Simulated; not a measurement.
# O9BaTa2Bi2, r2SCAN: a self-consistent calculation at fixed positions

Program: an electronic-structure code (development build), plane waves with its own PAW datasets. The cell is strained, with displaced atoms. It was generated, and needn't be a real material.

## Input

Lengths are in Å, energies in eV and positions fractional. Keys for the starting density, mixing and convergence are left out.

```yaml
crystal:
  lattice:
    - [0.008622, 3.934956, -0.012231]
    - [3.933367, 0.008622, 0.022943]
    - [1.896242, 2.011639, -12.849451]
  atoms:
    - { symbol: O, position: [0.345513, 0.341381, 0.319704] }
    - { symbol: O, position: [0.646573, 0.64067, 0.680388] }
    - { symbol: Ba, position: [0.99965, 0.999525, 0.006911] }
    - { symbol: Ta, position: [0.401438, 0.411311, 0.173126] }
    - { symbol: Ta, position: [0.574547, 0.591355, 0.822236] }
    - { symbol: O, position: [0.500996, 0.485053, 0.000654] }
    - { symbol: O, position: [0.754178, 0.254015, 0.500171] }
    - { symbol: O, position: [0.247873, 0.74574, 0.496196] }
    - { symbol: O, position: [0.916461, 0.42042, 0.156028] }
    - { symbol: O, position: [0.418576, 0.921463, 0.16016] }
    - { symbol: O, position: [0.096356, 0.578313, 0.842741] }
    - { symbol: O, position: [0.575559, 0.064926, 0.838076] }
    - { symbol: Bi, position: [0.194237, 0.199775, 0.592684] }
    - { symbol: Bi, position: [0.789082, 0.806059, 0.406618] }
kpoints:
  mp_grid: { grid: [5, 5, 2], shift: [0.5, 0.5, 0.0] }
magnetization:
  spin_polarized: false
scf:
  occupations: { method: fermi_dirac }
  lower_state_search: "off"
hamiltonian:
  pseudopotentials: { kind: paw }
  xc: r2scan
basis:
  ecutwfc: 500
```

## Result

- Free energy: -55804.4044 eV per cell, -3986.0289 eV per atom (its zero depends on the PAW datasets)
- Energy extrapolated to zero smearing: -55804.4044 eV per cell
- Valence electrons: 120
- k-points at the start of the run: 26
- Spin: not polarised

Electrons near each atom are the smooth valence density's integral over a sphere (radii in Å: O 0.95, Ba 1.40, Ta 1.40, Bi 1.40). The spheres may overlap, only waves up to 11 Å⁻¹ are summed, and the values aren't ionic charges.

| Atom | Electrons |
|---|---|
| O 1 | 5.70 |
| O 2 | 5.75 |
| Ba 3 | 7.45 |
| Ta 4 | 11.89 |
| Ta 5 | 12.10 |
| O 6 | 5.72 |
| O 7 | 5.71 |
| O 8 | 5.71 |
| O 9 | 5.84 |
| O 10 | 5.85 |
| O 11 | 5.85 |
| O 12 | 5.84 |
| Bi 13 | 12.52 |
| Bi 14 | 12.54 |

Long-wave Fourier components of the smooth valence density, as its integral over the cell times exp(-iG·r), in electrons:

| h k l | d, Å | Re | Im |
|---|---|---|---|
| 0 0 1 | 12.854 | -1.37 | -0.39 |
| 0 0 2 | 6.427 | 4.98 | -0.82 |
| 0 0 3 | 4.285 | -23.6 | -2.21 |
| 0 1 0 | 3.895 | -13.6 | -0.45 |
| 1 0 1 | 3.893 | -13.3 | -1.82 |
| 1 0 0 | 3.886 | -14.5 | -1.41 |
| 0 1 1 | 3.881 | -14.2 | -0.74 |
| 0 1 -1 | 3.591 | -3.35 | 0.57 |
| 1 0 2 | 3.584 | -1.34 | -0.78 |
| 1 0 -1 | 3.567 | -4.11 | -0.18 |
| 0 1 2 | 3.559 | -4.52 | -0.07 |
| 0 0 4 | 3.213 | -11.9 | -0.96 |
| 0 1 -2 | 3.142 | 25.5 | -1.39 |
| 1 0 3 | 3.134 | 24.5 | 2.44 |

This state isn't known to be the ground state.
